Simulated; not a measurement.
# Lu3InGa2Mn3, PBE: a self-consistent calculation at fixed positions

Program: an electronic-structure code (development build), plane waves with its own PAW datasets. The cell is a known structure type with other elements put in, at an estimated volume. It was generated, and needn't be a real material.

## Input

Lengths are in Å, energies in eV and positions fractional. Keys for the starting density, mixing and convergence are left out.

```yaml
crystal:
  lattice:
    - [3.461459, 5.995422, 0.0]
    - [-3.461459, 5.995422, 0.0]
    - [0.0, 0.0, 4.224823]
  atoms:
    - { symbol: Lu, position: [0.566, 0.434, 0.5] }
    - { symbol: Lu, position: [0.434, 0.0, 0.5] }
    - { symbol: Lu, position: [0.0, 0.566, 0.5] }
    - { symbol: In, position: [0.0, 0.0, 0.5] }
    - { symbol: Ga, position: [0.3333, 0.3334, 0.0] }
    - { symbol: Ga, position: [0.6667, 0.6666, 0.0] }
    - { symbol: Mn, position: [0.249, 0.751, 0.0] }
    - { symbol: Mn, position: [0.751, 0.0, 0.0] }
    - { symbol: Mn, position: [0.0, 0.249, 0.0] }
kpoints:
  mp_grid: { grid: [3, 3, 4], shift: [0.0, 0.0, 0.5] }
magnetization:
  spin_polarized: false
scf:
  occupations: { method: gaussian, width: 0.0432 }
  lower_state_search: "off"
hamiltonian:
  pseudopotentials: { kind: paw }
  xc: pbe
basis:
  ecutwfc: 420
```

## Result

- Free energy: -69056.7524 eV per cell, -7672.9725 eV per atom (its zero depends on the PAW datasets)
- Energy extrapolated to zero smearing: -69056.7465 eV per cell
- Valence electrons: 159
- k-points at the start of the run: 8
- Spin: not polarised

Electrons near each atom are the smooth valence density's integral over a sphere (radii in Å: Lu 1.40, In 1.40, Ga 1.40, Mn 1.40). The spheres may overlap, only waves up to 11 Å⁻¹ are summed, and the values aren't ionic charges.

| Atom | Electrons |
|---|---|
| Lu 1 | 22.87 |
| Lu 2 | 22.87 |
| Lu 3 | 22.87 |
| In 4 | 11.73 |
| Ga 5 | 12.25 |
| Ga 6 | 12.25 |
| Mn 7 | 14.34 |
| Mn 8 | 14.34 |
| Mn 9 | 14.34 |

Long-wave Fourier components of the smooth valence density, as its integral over the cell times exp(-iG·r), in electrons:

| h k l | d, Å | Re | Im |
|---|---|---|---|
| 0 1 0 | 5.995 | -5.39 | 0.00 |
| 1 1 0 | 5.995 | -5.38 | 0.00 |
| 1 0 0 | 5.995 | -5.38 | 0.00 |
| 0 0 1 | 4.225 | -11.8 | 0.00 |
| 1 2 0 | 3.462 | -4.50 | -6.13 |
| 1 -1 0 | 3.462 | -4.50 | -6.13 |
| 2 1 0 | 3.462 | -4.50 | 6.13 |
| 0 1 1 | 3.454 | 8.46 | 0.00 |
| 0 1 -1 | 3.454 | 8.46 | 0.00 |
| 1 0 1 | 3.454 | 8.47 | 0.00 |
| 1 0 -1 | 3.454 | 8.47 | 0.00 |
| 1 1 1 | 3.454 | 8.47 | 0.00 |
| 1 1 -1 | 3.454 | 8.47 | 0.00 |
| 0 2 0 | 2.998 | 28.4 | 0.00 |

This state isn't known to be the ground state.
